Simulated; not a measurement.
# SrGe2Au2, r2SCAN: a self-consistent calculation at fixed positions

Program: an electronic-structure code (development build), plane waves with its own PAW datasets. The cell is a known structure type with other elements put in, at an estimated volume. It was generated, and needn't be a real material.

## Input

Lengths are in Å, energies in eV and positions fractional. Keys for the starting density, mixing and convergence are left out.

```yaml
crystal:
  lattice:
    - [0.0, 4.365319, 0.0]
    - [4.365319, 0.0, 0.0]
    - [2.182659, 2.182659, -5.566739]
  atoms:
    - { symbol: Sr, position: [0.0, 0.0, 0.0] }
    - { symbol: Ge, position: [0.391, 0.391, 0.218] }
    - { symbol: Ge, position: [0.609, 0.609, 0.782] }
    - { symbol: Au, position: [0.75, 0.25, 0.5] }
    - { symbol: Au, position: [0.25, 0.75, 0.5] }
kpoints:
  mp_grid: { grid: [5, 5, 3], shift: [0.5, 0.5, 0.0] }
magnetization:
  spin_polarized: false
scf:
  occupations: { method: cold, width: 0.0584 }
  lower_state_search: "off"
hamiltonian:
  pseudopotentials: { kind: paw }
  xc: r2scan
basis:
  ecutwfc: 500
```

## Result

- Free energy: -38490.3066 eV per cell, -7698.0613 eV per atom (its zero depends on the PAW datasets)
- Energy extrapolated to zero smearing: -38490.3066 eV per cell
- Valence electrons: 76
- k-points at the start of the run: 24
- Spin: not polarised

Electrons near each atom are the smooth valence density's integral over a sphere (radii in Å: Sr 1.40, Ge 1.40, Au 1.40). The spheres may overlap, only waves up to 11 Å⁻¹ are summed, and the values aren't ionic charges.

| Atom | Electrons |
|---|---|
| Sr 1 | 8.01 |
| Ge 2 | 13.06 |
| Ge 3 | 13.06 |
| Au 4 | 17.86 |
| Au 5 | 17.86 |

Long-wave Fourier components of the smooth valence density, as its integral over the cell times exp(-iG·r), in electrons:

| h k l | d, Å | Re | Im |
|---|---|---|---|
| 0 0 1 | 5.567 | -20.2 | 0.00 |
| 0 1 0 | 4.064 | -11.2 | 0.00 |
| 0 1 1 | 4.064 | -11.1 | 0.00 |
| 1 0 0 | 4.064 | -11.2 | 0.00 |
| 1 0 1 | 4.064 | -11.1 | 0.00 |
| 1 -1 0 | 3.087 | 0.28 | 0.00 |
| 1 1 1 | 3.087 | 0.27 | 0.00 |
| 0 1 2 | 2.828 | 12.9 | 0.00 |
| 0 1 -1 | 2.828 | 12.9 | 0.00 |
| 1 0 2 | 2.828 | 12.9 | 0.00 |
| 1 0 -1 | 2.828 | 12.9 | 0.00 |
| 0 0 2 | 2.783 | 8.93 | 0.00 |
| 1 -1 1 | 2.700 | 28.8 | 0.00 |
| 1 -1 -1 | 2.700 | 28.8 | 0.00 |

This state isn't known to be the ground state.
